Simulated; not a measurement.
# CuTa2Ge2O8, a composed functional: a self-consistent calculation at fixed positions

Program: an electronic-structure code (development build), plane waves with its own PAW datasets. The cell is a slab in vacuum. It was generated, and needn't be a real material.

## Input

Lengths are in Å, energies in eV and positions fractional. Keys for the starting density, mixing and convergence are left out.

```yaml
crystal:
  lattice:
    - [6.61134, 0.0, 0.0]
    - [0.29607, 4.83705, 0.0]
    - [0.0, 0.0, 20.51750357]
  atoms:
    - { symbol: Cu, position: [0.615974, 0.700452, 0.50209991] }
    - { symbol: Ta, position: [0.248581, 0.304169, 0.43311418] }
    - { symbol: Ta, position: [0.986307, 0.101552, 0.56342798] }
    - { symbol: Ge, position: [0.465921, 0.183685, 0.57998935] }
    - { symbol: Ge, position: [0.768633, 0.193551, 0.42394817] }
    - { symbol: O, position: [0.508003, 0.510232, 0.57817379] }
    - { symbol: O, position: [0.714174, 0.882255, 0.42230196] }
    - { symbol: O, position: [0.655669, 0.014881, 0.54984083] }
    - { symbol: O, position: [0.561039, 0.384859, 0.45127529] }
    - { symbol: O, position: [0.289661, 0.136432, 0.53276749] }
    - { symbol: O, position: [0.940033, 0.233413, 0.46214186] }
    - { symbol: O, position: [0.190568, 0.729187, 0.41428042] }
    - { symbol: O, position: [0.018409, 0.671032, 0.58571958] }
kpoints:
  mp_grid: { grid: [3, 4, 1], shift: [0.5, 0.0, 0.0] }
magnetization:
  spin_polarized: true
scf:
  occupations: { method: fermi_dirac }
hamiltonian:
  pseudopotentials: { kind: paw }
  xc:
    exchange: { pbe: { weight: 1.0, kappa: 1.13, mu: 0.2314 } }
    correlation: { pbe: { weight: 1.0, beta: 0.0383 } }
efield:
  axis: 3
  dipole_correction: true
  amplitude: 0.061
basis:
  ecutwfc: 420
```

## Result

- Free energy: -39778.6630 eV per cell, -3059.8972 eV per atom (its zero depends on the PAW datasets)
- Energy extrapolated to zero smearing: -39778.5607 eV per cell
- Valence electrons: 121
- k-points at the start of the run: 7
- Spin: collinear
- Total spin moment of the cell: about 2.7 μB

Electrons near each atom are the smooth valence density's integral over a sphere (radii in Å: Cu 1.40, Ta 1.40, Ge 1.40, O 0.95). The spheres may overlap, only waves up to 11 Å⁻¹ are summed, and the values aren't ionic charges. The spin moments are the program's own, from other spheres that don't overlap.

| Atom | Electrons | Spin moment, μB |
|---|---|---|
| Cu 1 | 19.17 | 0.01 |
| Ta 2 | 10.84 | 0.50 |
| Ta 3 | 10.83 | 0.53 |
| Ge 4 | 16.39 | 0.01 |
| Ge 5 | 16.94 | 0.01 |
| O 6 | 5.80 | 0.03 |
| O 7 | 5.86 | 0.02 |
| O 8 | 5.96 | 0.00 |
| O 9 | 5.83 | -0.01 |
| O 10 | 6.02 | 0.02 |
| O 11 | 6.26 | 0.02 |
| O 12 | 5.45 | -0.09 |
| O 13 | 5.44 | -0.11 |

Long-wave Fourier components of the smooth valence density, as its integral over the cell times exp(-iG·r), in electrons:

| h k l | d, Å | Re | Im |
|---|---|---|---|
| 0 0 1 | 20.517 | -110 | 0.16 |
| 0 0 2 | 10.259 | 81.9 | -0.24 |
| 0 0 3 | 6.839 | -44.0 | 0.22 |
| 1 0 0 | 6.599 | -17.0 | 15.0 |
| 1 0 1 | 6.282 | 19.5 | -18.5 |
| 1 0 -1 | 6.282 | 13.4 | -10.9 |
| 1 0 2 | 5.550 | -20.3 | 20.3 |
| 1 0 -2 | 5.550 | -9.50 | 7.00 |
| 0 0 4 | 5.129 | 6.79 | -0.11 |
| 0 1 0 | 4.837 | 8.51 | -18.7 |
| 1 0 3 | 4.749 | 19.3 | -19.8 |
| 1 0 -3 | 4.749 | 5.92 | -4.05 |
| 0 1 1 | 4.708 | -8.53 | 18.7 |
| 0 1 -1 | 4.708 | -6.64 | 13.9 |

This state isn't known to be the ground state.
